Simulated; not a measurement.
# O4YLiBi2, a composed functional: a self-consistent calculation at fixed positions

Program: an electronic-structure code (development build), plane waves with its own PAW datasets. The cell is a known structure type with other elements put in, then strained and with its atoms displaced. It was generated, and needn't be a real material.

## Input

Lengths are in Å, energies in eV and positions fractional. Keys for the starting density, mixing and convergence are left out.

```yaml
crystal:
  lattice:
    - [3.702222, -0.017009, -0.02219]
    - [-0.017009, 3.72476, 0.066671]
    - [-0.051219, 0.15389, 8.681411]
  atoms:
    - { symbol: O, position: [0.447279, 0.008787, 0.857338] }
    - { symbol: O, position: [0.007961, 0.47884, 0.838556] }
    - { symbol: O, position: [0.447877, 0.015747, 0.160663] }
    - { symbol: O, position: [0.946216, 0.467571, 0.180191] }
    - { symbol: "Y", position: [0.972943, 0.019252, 0.995967] }
    - { symbol: Li, position: [0.028165, 0.952206, 0.531985] }
    - { symbol: Bi, position: [0.483792, 0.451824, 0.729312] }
    - { symbol: Bi, position: [0.426136, 0.541008, 0.252226] }
kpoints:
  mp_grid: { grid: [5, 5, 2], shift: [0.5, 0.5, 0.0] }
magnetization:
  spin_polarized: false
scf:
  occupations: { method: fermi_dirac }
  lower_state_search: "off"
hamiltonian:
  pseudopotentials: { kind: paw }
  xc: { exchange: slater, correlation: pbe }
basis:
  ecutwfc: 420
```

## Result

- Free energy: -30066.8216 eV per cell, -3758.3527 eV per atom (its zero depends on the PAW datasets)
- Energy extrapolated to zero smearing: -30066.7785 eV per cell
- Valence electrons: 68
- k-points at the start of the run: 26
- Spin: not polarised

Electrons near each atom are the smooth valence density's integral over a sphere (radii in Å: O 0.95, Y 1.40, Li 1.40, Bi 1.40). The spheres may overlap, only waves up to 11 Å⁻¹ are summed, and the values aren't ionic charges.

| Atom | Electrons |
|---|---|
| O 1 | 5.79 |
| O 2 | 5.77 |
| O 3 | 5.83 |
| O 4 | 5.83 |
| Y 5 | 9.26 |
| Li 6 | 2.51 |
| Bi 7 | 13.25 |
| Bi 8 | 13.61 |

Long-wave Fourier components of the smooth valence density, as its integral over the cell times exp(-iG·r), in electrons:

| h k l | d, Å | Re | Im |
|---|---|---|---|
| 0 0 1 | 8.677 | 17.4 | 0.01 |
| 0 0 2 | 4.338 | -20.5 | -1.88 |
| 0 1 0 | 3.723 | -9.72 | -3.08 |
| 1 0 0 | 3.702 | -9.37 | -6.27 |
| 0 1 1 | 3.466 | 11.0 | -1.48 |
| 1 0 -1 | 3.419 | 6.23 | 0.29 |
| 1 0 1 | 3.391 | 3.24 | 0.29 |
| 0 1 -1 | 3.378 | 2.39 | -2.78 |
| 0 0 3 | 2.892 | -9.95 | 5.00 |
| 0 1 2 | 2.876 | 21.8 | 2.02 |
| 1 0 -2 | 2.832 | 17.1 | 2.96 |
| 1 0 2 | 2.800 | 19.2 | 6.20 |
| 0 1 -2 | 2.777 | 22.4 | 0.25 |
| 1 -1 0 | 2.637 | 1.94 | 0.66 |

This state isn't known to be the ground state.
